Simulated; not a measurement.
# RbF6Bi, a composed functional: a self-consistent calculation at fixed positions

Program: an electronic-structure code (development build), plane waves with its own PAW datasets. The cell is a known structure type with other elements put in, at an estimated volume. It was generated, and needn't be a real material.

## Input

Lengths are in Å, energies in eV and positions fractional. Keys for the starting density, mixing and convergence are left out.

```yaml
crystal:
  lattice:
    - [3.948595, 2.279718, 2.746589]
    - [-3.948595, 2.279718, 2.746589]
    - [0.0, -4.559447, 2.746589]
  atoms:
    - { symbol: Rb, position: [0.5, 0.5, 0.5] }
    - { symbol: F, position: [0.716, 0.789, 0.103] }
    - { symbol: F, position: [0.103, 0.716, 0.789] }
    - { symbol: F, position: [0.789, 0.103, 0.716] }
    - { symbol: F, position: [0.284, 0.211, 0.897] }
    - { symbol: F, position: [0.897, 0.284, 0.211] }
    - { symbol: F, position: [0.211, 0.897, 0.284] }
    - { symbol: Bi, position: [0.0, 0.0, 0.0] }
kpoints:
  mp_grid: { grid: [2, 2, 2], shift: [0, 0, 0] }
magnetization:
  spin_polarized: false
scf:
  occupations: { method: fermi_dirac }
hamiltonian:
  pseudopotentials: { kind: paw }
  xc:
    exchange: pbe
    correlation: pbe
    exx: { coeff: 0.23, omega: 0.172 }
basis:
  ecutwfc: 420
```

## Result

The hybrid ran on the mesh above. Its free energy and density were then corrected to a 4×4×4 mesh, by adding the change that a PBE run showed between the two meshes.

- Free energy: -20519.1091 eV per cell, -2564.8886 eV per atom (its zero depends on the PAW datasets)
- Valence electrons: 66
- k-points at the start of the run: 4
- Spin: not polarised

Electrons near each atom are the smooth valence density's integral over a sphere (radii in Å: Rb 1.40, F 0.96, Bi 1.40). The spheres may overlap, only waves up to 11 Å⁻¹ are summed, and the values aren't ionic charges.

| Atom | Electrons |
|---|---|
| Rb 1 | 7.44 |
| F 2 | 6.76 |
| F 3 | 6.76 |
| F 4 | 6.76 |
| F 5 | 6.76 |
| F 6 | 6.76 |
| F 7 | 6.76 |
| Bi 8 | 13.66 |

Long-wave Fourier components of the smooth valence density, as its integral over the cell times exp(-iG·r), in electrons:

| h k l | d, Å | Re | Im |
|---|---|---|---|
| 0 0 1 | 5.263 | 15.6 | 0.00 |
| 0 1 0 | 5.263 | 15.6 | 0.00 |
| 1 0 0 | 5.263 | 15.6 | 0.00 |
| 0 1 -1 | 3.949 | 12.0 | 0.00 |
| 1 -1 0 | 3.949 | 12.0 | 0.00 |
| 1 0 -1 | 3.949 | 12.0 | 0.00 |
| 1 0 1 | 3.529 | 16.3 | 0.00 |
| 0 1 1 | 3.529 | 16.3 | 0.00 |
| 1 1 0 | 3.529 | 16.3 | 0.00 |
| 1 1 -1 | 3.158 | 10.5 | 0.00 |
| 1 -1 1 | 3.158 | 10.5 | 0.00 |
| 1 -1 -1 | 3.158 | 10.5 | 0.00 |
| 1 1 1 | 2.747 | -21.0 | 0.00 |
| 0 0 2 | 2.631 | -5.24 | 0.00 |

This state isn't known to be the ground state.
